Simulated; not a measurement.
# Cu6S6, r2SCAN +U: a self-consistent calculation at fixed positions

Program: an electronic-structure code (development build), plane waves with its own PAW datasets. The cell matches entry 1010920 of the Crystallography Open Database, at 1.014 times its volume per atom.

## Input

Lengths are in Å, energies in eV and positions fractional. Keys for the starting density, mixing and convergence are left out.

```yaml
crystal:
  lattice:
    - [3.82028723, 0.0, 0.0]
    - [-1.91014361, 3.30846721, 0.0]
    - [0.0, 0.0, 16.50901655]
  atoms:
    - { symbol: Cu, position: [0.3333, 0.6667, 0.75], spin: 1.0 }
    - { symbol: Cu, position: [0.6666, 0.3333, 0.25], spin: 1.0 }
    - { symbol: Cu, position: [0.3333, 0.6667, 0.093], spin: 1.0 }
    - { symbol: Cu, position: [0.6666, 0.3333, 0.593], spin: -1.0 }
    - { symbol: Cu, position: [0.3333, 0.6667, 0.407], spin: -1.0 }
    - { symbol: Cu, position: [0.6667, 0.3334, 0.907], spin: -1.0 }
    - { symbol: S, position: [0.0, 0.0, 0.126] }
    - { symbol: S, position: [0.0, 0.0, 0.626] }
    - { symbol: S, position: [0.0, 0.0, 0.374] }
    - { symbol: S, position: [0.0, 0.0, 0.874] }
    - { symbol: S, position: [0.0, 0.0, 0.0] }
    - { symbol: S, position: [0.0, 0.0, 0.5] }
kpoints:
  mp_grid: { grid: [5, 5, 1], shift: [0.0, 0.0, 0.0] }
magnetization:
  spin_polarized: true
scf:
  occupations: { method: fermi_dirac }
  lower_state_search: "off"
hamiltonian:
  pseudopotentials: { kind: paw }
  xc: r2scan
  hubbard:
    projectors: all-electron-ortho-atomic
    sites: [{ species: Cu, l: d, u_eff: 5.95 }]
basis:
  ecutwfc: 500
```

## Result

- Free energy: -45213.8095 eV per cell, -3767.8175 eV per atom (its zero depends on the PAW datasets)
- Energy extrapolated to zero smearing: -45213.7467 eV per cell
- Valence electrons: 150
- k-points at the start of the run: 13
- Spin: collinear, with every site's spin moment under 0.01 μB

Electrons near each atom are the smooth valence density's integral over a sphere (radii in Å: Cu 1.40, S 1.32). The spheres may overlap, only waves up to 11 Å⁻¹ are summed, and the values aren't ionic charges.

| Atom | Electrons |
|---|---|
| Cu 1 | 17.82 |
| Cu 2 | 17.82 |
| Cu 3 | 18.72 |
| Cu 4 | 18.72 |
| Cu 5 | 18.72 |
| Cu 6 | 18.72 |
| S 7 | 5.63 |
| S 8 | 5.63 |
| S 9 | 5.63 |
| S 10 | 5.63 |
| S 11 | 5.71 |
| S 12 | 5.70 |

Long-wave Fourier components of the smooth valence density, as its integral over the cell times exp(-iG·r), in electrons:

| h k l | d, Å | Re | Im |
|---|---|---|---|
| 0 0 2 | 8.255 | 2.54 | 0.00 |
| 0 0 4 | 4.127 | -20.6 | 0.00 |
| 0 1 0 | 3.308 | -27.6 | 0.00 |
| 1 0 0 | 3.308 | -27.6 | -0.01 |
| 1 -1 0 | 3.308 | -27.6 | -0.01 |
| 0 1 1 | 3.244 | 2.75 | 0.00 |
| 0 1 -1 | 3.244 | -2.77 | 0.01 |
| 1 0 1 | 3.244 | -2.76 | 0.01 |
| 1 0 -1 | 3.244 | 2.77 | 0.00 |
| 1 -1 1 | 3.244 | 2.76 | 0.00 |
| 1 -1 -1 | 3.244 | -2.76 | 0.00 |
| 0 1 2 | 3.071 | 8.35 | -0.01 |
| 0 1 -2 | 3.071 | 8.35 | 0.01 |
| 1 0 2 | 3.071 | 8.35 | 0.01 |

This state isn't known to be the ground state.
